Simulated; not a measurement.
# NaFeZr2F11Co, r2SCAN: a self-consistent calculation at fixed positions

Program: an electronic-structure code (development build), plane waves with its own PAW datasets. The cell is a crystal's, with a point defect. It was generated, and needn't be a real material.

## Input

Lengths are in Å, energies in eV and positions fractional. Keys for the starting density, mixing and convergence are left out.

```yaml
crystal:
  lattice:
    - [4.696154, 3.492889, -0.001592]
    - [4.696005, -3.492688, 0.002757]
    - [3.548418, 0.004569, -7.216023]
  atoms:
    - { symbol: Na, position: [0.005213, 0.968778, 0.996981] }
    - { symbol: Fe, position: [0.022171, 0.013871, 0.472794] }
    - { symbol: Zr, position: [0.499105, 0.479441, 0.751776] }
    - { symbol: Zr, position: [0.514631, 0.507827, 0.211957] }
    - { symbol: F, position: [0.509153, 0.432244, 0.536472] }
    - { symbol: F, position: [0.349204, 0.682672, 0.002316] }
    - { symbol: F, position: [0.688538, 0.316504, 0.00269] }
    - { symbol: F, position: [0.238199, 0.256488, 0.365759] }
    - { symbol: F, position: [0.740686, 0.706184, 0.670824] }
    - { symbol: F, position: [0.24785, 0.247791, 0.91745] }
    - { symbol: F, position: [0.74272, 0.757559, 0.106745] }
    - { symbol: F, position: [0.227772, 0.799659, 0.708528] }
    - { symbol: F, position: [0.191361, 0.761803, 0.319121] }
    - { symbol: F, position: [0.795273, 0.174676, 0.281796] }
    - { symbol: F, position: [0.837081, 0.18049, 0.7196] }
    - { symbol: Co, position: [0.411539, 0.079489, 0.637492] }
kpoints:
  mp_grid: { grid: [4, 4, 3], shift: [0.0, 0.0, 0.0] }
magnetization:
  spin_polarized: false
scf:
  occupations: { method: methfessel_paxton, width: 0.0352 }
  lower_state_search: "off"
hamiltonian:
  pseudopotentials: { kind: paw }
  xc: r2scan
basis:
  ecutwfc: 500
```

## Result

- Free energy: -28414.0905 eV per cell, -1775.8807 eV per atom (its zero depends on the PAW datasets)
- Energy extrapolated to zero smearing: -28414.0893 eV per cell
- Valence electrons: 143
- k-points at the start of the run: 26
- Spin: not polarised

Electrons near each atom are the smooth valence density's integral over a sphere (radii in Å: Na 1.40, Fe 1.40, Zr 1.40, F 0.96, Co 1.39). The spheres may overlap, only waves up to 11 Å⁻¹ are summed, and the values aren't ionic charges.

| Atom | Electrons |
|---|---|
| Na 1 | 8.51 |
| Fe 2 | 15.20 |
| Zr 3 | 10.39 |
| Zr 4 | 9.91 |
| F 5 | 6.86 |
| F 6 | 6.77 |
| F 7 | 6.74 |
| F 8 | 6.74 |
| F 9 | 6.74 |
| F 10 | 6.73 |
| F 11 | 6.75 |
| F 12 | 6.76 |
| F 13 | 6.73 |
| F 14 | 6.71 |
| F 15 | 6.70 |
| Co 16 | 16.24 |

Long-wave Fourier components of the smooth valence density, as its integral over the cell times exp(-iG·r), in electrons:

| h k l | d, Å | Re | Im |
|---|---|---|---|
| 0 0 1 | 7.216 | -10.8 | 11.8 |
| 0 1 0 | 5.380 | 12.8 | -9.79 |
| 1 0 0 | 5.377 | -13.2 | -8.96 |
| 1 0 1 | 5.049 | 2.45 | -3.84 |
| 0 1 1 | 5.045 | -12.4 | 14.9 |
| 1 1 1 | 4.638 | 6.72 | -9.85 |
| 1 1 0 | 4.214 | 38.8 | -2.97 |
| 0 1 -1 | 3.829 | -19.0 | 2.46 |
| 1 0 -1 | 3.825 | -5.61 | 22.0 |
| 1 1 2 | 3.649 | 0.77 | 12.4 |
| 0 0 2 | 3.608 | 1.27 | -13.1 |
| 1 -1 0 | 3.493 | 28.9 | -13.0 |
| 1 0 2 | 3.486 | 32.2 | 17.3 |
| 0 1 2 | 3.483 | 26.6 | -4.51 |

This state isn't known to be the ground state.
